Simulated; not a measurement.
# YPd2Sb, a composed functional +U: a self-consistent calculation at fixed positions

Program: an electronic-structure code (development build), plane waves with its own PAW datasets. The cell is a known structure type with other elements put in, then strained and with its atoms displaced. It was generated, and needn't be a real material.

## Input

Lengths are in Å, energies in eV and positions fractional. Keys for the starting density, mixing and convergence are left out.

```yaml
crystal:
  lattice:
    - [-0.024894, 3.48986, 3.650948]
    - [3.419923, 0.059297, 3.566758]
    - [3.474597, 3.460344, 0.004622]
  atoms:
    - { symbol: "Y", position: [0.530864, 0.539276, 0.482665] }
    - { symbol: Pd, position: [0.277501, 0.219089, 0.279921] }
    - { symbol: Pd, position: [0.715119, 0.715214, 0.764149] }
    - { symbol: Sb, position: [0.011884, 0.972506, 0.986999] }
kpoints:
  mp_grid: { grid: [5, 5, 5], shift: [0.0, 0.0, 0.5] }
magnetization:
  spin_polarized: false
scf:
  occupations: { method: cold, width: 0.2079 }
  lower_state_search: "off"
hamiltonian:
  pseudopotentials: { kind: paw }
  xc: { exchange: r2scan, correlation: pbe }
  hubbard: { projectors: atomic, sites: [{ species: Pd, l: d, u_eff: 1.77 }] }
basis:
  ecutwfc: 500
```

## Result

- Free energy: -24331.0014 eV per cell, -6082.7504 eV per atom (its zero depends on the PAW datasets)
- Energy extrapolated to zero smearing: -24331.0018 eV per cell
- Valence electrons: 62
- k-points at the start of the run: 63
- Spin: not polarised

Electrons near each atom are the smooth valence density's integral over a sphere (radii in Å: Y 1.40, Pd 1.40, Sb 1.40). The spheres may overlap, only waves up to 11 Å⁻¹ are summed, and the values aren't ionic charges.

| Atom | Electrons |
|---|---|
| Y 1 | 8.87 |
| Pd 2 | 17.31 |
| Pd 3 | 17.33 |
| Sb 4 | 13.07 |

Eigenvalues of the Hubbard occupation matrices (for one spin):

- Pd 2 4d: 0.97 0.97 0.98 0.98 0.98
- Pd 3 4d: 0.97 0.97 0.97 0.98 0.98

Long-wave Fourier components of the smooth valence density, as the integral over the cell of the density times exp(-iG·r), in electrons:

| h k l | d, Å | Re | Im |
|---|---|---|---|
| 1 0 0 | 4.094 | -1.41 | 0.41 |
| 1 1 1 | 4.058 | 11.4 | 4.91 |
| 0 0 1 | 4.051 | 2.62 | 0.31 |
| 0 1 0 | 3.968 | 3.74 | 3.48 |
| 1 1 0 | 3.605 | -9.53 | -7.70 |
| 0 1 1 | 3.459 | -10.3 | -0.13 |
| 1 0 1 | 3.445 | -9.10 | 2.45 |
| 1 0 -1 | 2.525 | 31.1 | 0.80 |
| 2 1 1 | 2.523 | 28.9 | 0.79 |
| 1 2 1 | 2.468 | 28.2 | 5.91 |
| 0 1 -1 | 2.459 | 29.4 | 5.90 |
| 1 1 2 | 2.452 | 29.4 | 0.12 |
| 1 -1 0 | 2.430 | 29.5 | -5.02 |
| 2 1 0 | 2.184 | 10.2 | 3.88 |

This state isn't known to be the ground state.
